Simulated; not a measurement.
# Ir2O4, r2SCAN: a self-consistent calculation at fixed positions

Program: an electronic-structure code (development build), plane waves with its own PAW datasets. The cell matches entry 5910069 of the Crystallography Open Database, at 1.018 times its volume per atom.

## Input

Lengths are in Å, energies in eV and positions fractional. Keys for the starting density, mixing and convergence are left out.

```yaml
crystal:
  lattice:
    - [4.517313, 0.0, 0.0]
    - [0.0, 4.517313, 0.0]
    - [0.0, 0.0, 3.159101]
  atoms:
    - { symbol: Ir, position: [0.0, 0.0, 0.0] }
    - { symbol: Ir, position: [0.5, 0.5, 0.5] }
    - { symbol: O, position: [0.3077, 0.3077, 0.0] }
    - { symbol: O, position: [0.1923, 0.8077, 0.5] }
    - { symbol: O, position: [0.6923, 0.6923, 0.0] }
    - { symbol: O, position: [0.8077, 0.1923, 0.5] }
kpoints:
  mp_grid: { grid: [4, 4, 6], shift: [0.5, 0.5, 0.5] }
magnetization:
  spin_polarized: false
scf:
  occupations: { method: fermi_dirac }
  lower_state_search: "off"
hamiltonian:
  pseudopotentials: { kind: paw }
  xc: r2scan
basis:
  ecutwfc: 500
```

## Result

- Free energy: -26167.1103 eV per cell, -4361.1851 eV per atom (its zero depends on the PAW datasets)
- Energy extrapolated to zero smearing: -26167.0622 eV per cell
- Valence electrons: 58
- k-points at the start of the run: 9
- Spin: not polarised

Electrons near each atom are the smooth valence density's integral over a sphere (radii in Å: Ir 1.40, O 0.95). The spheres may overlap, only waves up to 11 Å⁻¹ are summed, and the values aren't ionic charges.

| Atom | Electrons |
|---|---|
| Ir 1 | 16.53 |
| Ir 2 | 16.53 |
| O 3 | 5.79 |
| O 4 | 5.79 |
| O 5 | 5.79 |
| O 6 | 5.79 |

Long-wave Fourier components of the smooth valence density, as its integral over the cell times exp(-iG·r), in electrons:

| h k l | d, Å | Re | Im |
|---|---|---|---|
| 1 1 0 | 3.194 | 22.9 | 0.00 |
| 1 -1 0 | 3.194 | 22.9 | 0.00 |
| 0 1 1 | 2.589 | 11.2 | 0.00 |
| 0 1 -1 | 2.589 | 11.2 | 0.00 |
| 1 0 1 | 2.589 | 11.2 | 0.00 |
| 1 0 -1 | 2.589 | 11.2 | 0.00 |
| 0 2 0 | 2.259 | 3.65 | 0.00 |
| 2 0 0 | 2.259 | 3.65 | 0.00 |
| 1 1 1 | 2.246 | -12.0 | 0.00 |
| 1 1 -1 | 2.246 | -12.0 | 0.00 |
| 1 -1 1 | 2.246 | 12.0 | 0.00 |
| 1 -1 -1 | 2.246 | 12.0 | 0.00 |
| 1 2 0 | 2.020 | 7.62 | 0.00 |
| 1 -2 0 | 2.020 | -7.62 | 0.00 |

This state isn't known to be the ground state.
